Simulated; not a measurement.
# Zn5O6H2, PBE: a self-consistent calculation at fixed positions

Program: an electronic-structure code (development build), plane waves with its own PAW datasets. The cell is a slab in vacuum. It was generated, and needn't be a real material.

## Input

Lengths are in Å, energies in eV and positions fractional. Keys for the starting density, mixing and convergence are left out.

```yaml
crystal:
  lattice:
    - [14.890558, 0.0, 0.0]
    - [0.101351, -2.98518, 0.0]
    - [0.0, 0.0, 10.542086]
  atoms:
    - { symbol: Zn, position: [0.165329, 0.257864, 0.042994] }
    - { symbol: Zn, position: [0.836388, 0.267437, 0.204534] }
    - { symbol: O, position: [0.921101, 0.221785, 0.040362] }
    - { symbol: O, position: [0.085496, 0.233719, 0.198175] }
    - { symbol: O, position: [0.405403, 0.243617, 0.039837] }
    - { symbol: O, position: [0.599144, 0.286884, 0.216224] }
    - { symbol: Zn, position: [0.003711, 0.742125, 0.125637] }
    - { symbol: O, position: [0.752678, 0.805976, 0.115588] }
    - { symbol: O, position: [0.250106, 0.79154, 0.118413] }
    - { symbol: H, position: [0.475702, 0.239024, 0.045248] }
    - { symbol: H, position: [0.530585, 0.216025, 0.204626] }
    - { symbol: Zn, position: [0.321683, 0.261732, 0.211305] }
    - { symbol: Zn, position: [0.67126, 0.27486, 0.049516] }
kpoints:
  mp_grid: { grid: [2, 6, 1], shift: [0.0, 0.5, 0.0] }
magnetization:
  spin_polarized: false
scf:
  occupations: { method: fermi_dirac }
  lower_state_search: "off"
hamiltonian:
  pseudopotentials: { kind: paw }
  xc: pbe
basis:
  ecutwfc: 420
```

## Result

- Free energy: -20020.8717 eV per cell, -1540.0671 eV per atom (its zero depends on the PAW datasets)
- Energy extrapolated to zero smearing: -20020.7550 eV per cell
- Valence electrons: 98
- k-points at the start of the run: 6
- Spin: not polarised

Electrons near each atom are the smooth valence density's integral over a sphere (radii in Å: Zn 1.40, O 0.95, H 0.66). The spheres may overlap, only waves up to 11 Å⁻¹ are summed, and the values aren't ionic charges.

| Atom | Electrons |
|---|---|
| Zn 1 | 11.21 |
| Zn 2 | 11.02 |
| O 3 | 5.43 |
| O 4 | 5.49 |
| O 5 | 5.55 |
| O 6 | 5.58 |
| Zn 7 | 11.34 |
| O 8 | 5.57 |
| O 9 | 5.57 |
| H 10 | 0.88 |
| H 11 | 0.86 |
| Zn 12 | 11.05 |
| Zn 13 | 11.25 |

Long-wave Fourier components of the smooth valence density, as its integral over the cell times exp(-iG·r), in electrons:

| h k l | d, Å | Re | Im |
|---|---|---|---|
| 1 0 0 | 14.882 | 11.9 | -0.60 |
| 0 0 1 | 10.542 | 60.7 | -60.4 |
| 1 0 1 | 8.602 | 8.82 | -8.48 |
| 1 0 -1 | 8.602 | 8.58 | 7.29 |
| 2 0 0 | 7.441 | -12.4 | -1.16 |
| 2 0 1 | 6.079 | -3.70 | 2.46 |
| 2 0 -1 | 6.079 | -10.8 | -13.3 |
| 0 0 2 | 5.271 | 0.70 | -55.1 |
| 1 0 2 | 4.969 | 0.76 | -11.9 |
| 1 0 -2 | 4.969 | 0.18 | 10.7 |
| 3 0 0 | 4.961 | 11.4 | 0.88 |
| 3 0 1 | 4.489 | 9.34 | -9.77 |
| 3 0 -1 | 4.489 | 5.00 | 6.38 |
| 2 0 2 | 4.301 | -1.28 | -4.30 |

This state isn't known to be the ground state.
